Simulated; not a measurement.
# La4Ni4Mg8, PBE: a self-consistent calculation at fixed positions

Program: an electronic-structure code (development build), plane waves with its own PAW datasets. The cell is a slab in vacuum. It was generated, and needn't be a real material.

## Input

Lengths are in Å, energies in eV and positions fractional. Keys for the starting density, mixing and convergence are left out.

```yaml
crystal:
  lattice:
    - [4.256597, 0.0, 0.0]
    - [2.260256, 10.042126, 0.0]
    - [0.0, 0.0, 18.372053]
  atoms:
    - { symbol: La, position: [0.716271, 0.477312, 0.208801] }
    - { symbol: La, position: [0.033908, 0.750615, 0.452132] }
    - { symbol: La, position: [0.590098, 0.785557, 0.03525] }
    - { symbol: La, position: [0.9007, 0.049473, 0.270751] }
    - { symbol: Ni, position: [0.813815, 0.333783, 0.072946] }
    - { symbol: Ni, position: [0.142901, 0.591921, 0.314647] }
    - { symbol: Ni, position: [0.492831, 0.939498, 0.17129] }
    - { symbol: Ni, position: [0.793994, 0.204168, 0.413691] }
    - { symbol: Mg, position: [0.348064, 0.227405, 0.157655] }
    - { symbol: Mg, position: [0.657961, 0.495816, 0.399899] }
    - { symbol: Mg, position: [0.073588, 0.754, 0.177912] }
    - { symbol: Mg, position: [0.388673, 0.016876, 0.42486] }
    - { symbol: Mg, position: [0.963297, 0.044032, 0.085662] }
    - { symbol: Mg, position: [0.280159, 0.309025, 0.324553] }
    - { symbol: Mg, position: [0.214276, 0.511031, 0.058214] }
    - { symbol: Mg, position: [0.540782, 0.778721, 0.300421] }
kpoints:
  mp_grid: { grid: [4, 2, 1], shift: [0.0, 0.5, 0.0] }
magnetization:
  spin_polarized: false
scf:
  occupations: { method: fermi_dirac }
  lower_state_search: "off"
hamiltonian:
  pseudopotentials: { kind: paw }
  xc: pbe
basis:
  ecutwfc: 420
```

## Result

- Free energy: -63747.3590 eV per cell, -3984.2099 eV per atom (its zero depends on the PAW datasets)
- Energy extrapolated to zero smearing: -63747.1402 eV per cell
- Valence electrons: 196
- k-points at the start of the run: 4
- Spin: not polarised

Electrons near each atom are the smooth valence density's integral over a sphere (radii in Å: La 1.40, Ni 1.38, Mg 1.40). The spheres may overlap, only waves up to 11 Å⁻¹ are summed, and the values aren't ionic charges.

| Atom | Electrons |
|---|---|
| La 1 | 8.20 |
| La 2 | 8.14 |
| La 3 | 8.15 |
| La 4 | 8.20 |
| Ni 5 | 17.27 |
| Ni 6 | 17.41 |
| Ni 7 | 17.46 |
| Ni 8 | 17.20 |
| Mg 9 | 8.90 |
| Mg 10 | 8.85 |
| Mg 11 | 8.92 |
| Mg 12 | 8.82 |
| Mg 13 | 8.85 |
| Mg 14 | 8.89 |
| Mg 15 | 8.84 |
| Mg 16 | 8.90 |

Long-wave Fourier components of the smooth valence density, as the integral over the cell of the density times exp(-iG·r), in electrons:

| h k l | d, Å | Re | Im |
|---|---|---|---|
| 0 0 1 | 18.372 | 6.82 | -130 |
| 0 1 0 | 10.042 | -0.96 | -3.68 |
| 0 0 2 | 9.186 | -6.87 | -2.20 |
| 0 1 1 | 8.812 | -0.22 | -0.08 |
| 0 1 -1 | 8.812 | -0.05 | -0.54 |
| 0 1 2 | 6.778 | -0.96 | -26.5 |
| 0 1 -2 | 6.778 | -0.44 | -0.69 |
| 0 0 3 | 6.124 | 5.62 | -51.5 |
| 0 1 3 | 5.229 | -60.8 | -1.29 |
| 0 1 -3 | 5.229 | -2.42 | -0.40 |
| 0 2 0 | 5.021 | -2.53 | 2.40 |
| 0 2 1 | 4.843 | 5.38 | 24.4 |
| 0 2 -1 | 4.843 | 6.27 | 29.1 |
| 0 0 4 | 4.593 | -25.3 | -4.20 |

This state isn't known to be the ground state. Spin polarisation was switched off, and a magnetic state may lie much lower.
